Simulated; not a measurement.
# Ni2Mn3SnBr4, PBE: a self-consistent calculation at fixed positions

Program: an electronic-structure code (development build), plane waves with its own PAW datasets. The cell is a stack of two films. It was generated, and needn't be a real material.

## Input

Lengths are in Å, energies in eV and positions fractional. Keys for the starting density, mixing and convergence are left out.

```yaml
crystal:
  lattice:
    - [4.068115, 0.032521, 0.048583]
    - [-0.049148, -6.130946, -0.1231]
    - [0.112338, 0.18835, 9.601292]
  atoms:
    - { symbol: Ni, position: [0.052127, 0.430188, 0.120308] }
    - { symbol: Ni, position: [0.081211, 0.914061, 0.124078] }
    - { symbol: Mn, position: [0.579681, 0.15695, 0.11052] }
    - { symbol: Sn, position: [0.617145, 0.689895, 0.112985] }
    - { symbol: Mn, position: [0.431301, 0.715708, 0.474682] }
    - { symbol: Mn, position: [0.893818, 0.68512, 0.817519] }
    - { symbol: Br, position: [0.951088, 0.932452, 0.350511] }
    - { symbol: Br, position: [0.435087, 0.932532, 0.693227] }
    - { symbol: Br, position: [0.945881, 0.455681, 0.583671] }
    - { symbol: Br, position: [0.426263, 0.447924, 0.918342] }
kpoints:
  mp_grid: { grid: [5, 3, 2], shift: [0.5, 0.5, 0.0] }
magnetization:
  spin_polarized: false
scf:
  occupations: { method: fermi_dirac }
  lower_state_search: "off"
hamiltonian:
  pseudopotentials: { kind: paw }
  xc: pbe
basis:
  ecutwfc: 420
```

## Result

- Free energy: -40524.5391 eV per cell, -4052.4539 eV per atom (its zero depends on the PAW datasets)
- Energy extrapolated to zero smearing: -40524.0894 eV per cell
- Valence electrons: 123
- k-points at the start of the run: 16
- Spin: not polarised

Electrons near each atom are the smooth valence density's integral over a sphere (radii in Å: Ni 1.38, Mn 1.40, Sn 1.40, Br 1.40). The spheres may overlap, only waves up to 11 Å⁻¹ are summed, and the values aren't ionic charges.

| Atom | Electrons |
|---|---|
| Ni 1 | 17.55 |
| Ni 2 | 17.89 |
| Mn 3 | 14.15 |
| Sn 4 | 12.56 |
| Mn 5 | 14.00 |
| Mn 6 | 14.00 |
| Br 7 | 6.17 |
| Br 8 | 6.04 |
| Br 9 | 6.02 |
| Br 10 | 6.24 |

Long-wave Fourier components of the smooth valence density, as its integral over the cell times exp(-iG·r), in electrons:

| h k l | d, Å | Re | Im |
|---|---|---|---|
| 0 0 1 | 9.594 | 31.8 | -24.0 |
| 0 1 0 | 6.127 | -6.39 | 28.1 |
| 0 1 -1 | 5.258 | 4.47 | 0.86 |
| 0 1 1 | 5.074 | -8.63 | -19.1 |
| 0 0 2 | 4.797 | 8.55 | -40.5 |
| 1 0 0 | 4.067 | 8.86 | 1.76 |
| 0 1 -2 | 3.851 | 4.34 | 5.29 |
| 1 0 1 | 3.776 | 7.98 | 1.57 |
| 1 0 -1 | 3.714 | 18.7 | 9.44 |
| 0 1 2 | 3.707 | -17.8 | -4.91 |
| 1 -1 0 | 3.413 | -4.73 | -3.77 |
| 1 1 0 | 3.365 | -7.28 | -2.03 |
| 1 -1 1 | 3.258 | 12.5 | -16.2 |
| 0 0 3 | 3.198 | -42.6 | -41.9 |

This state isn't known to be the ground state.
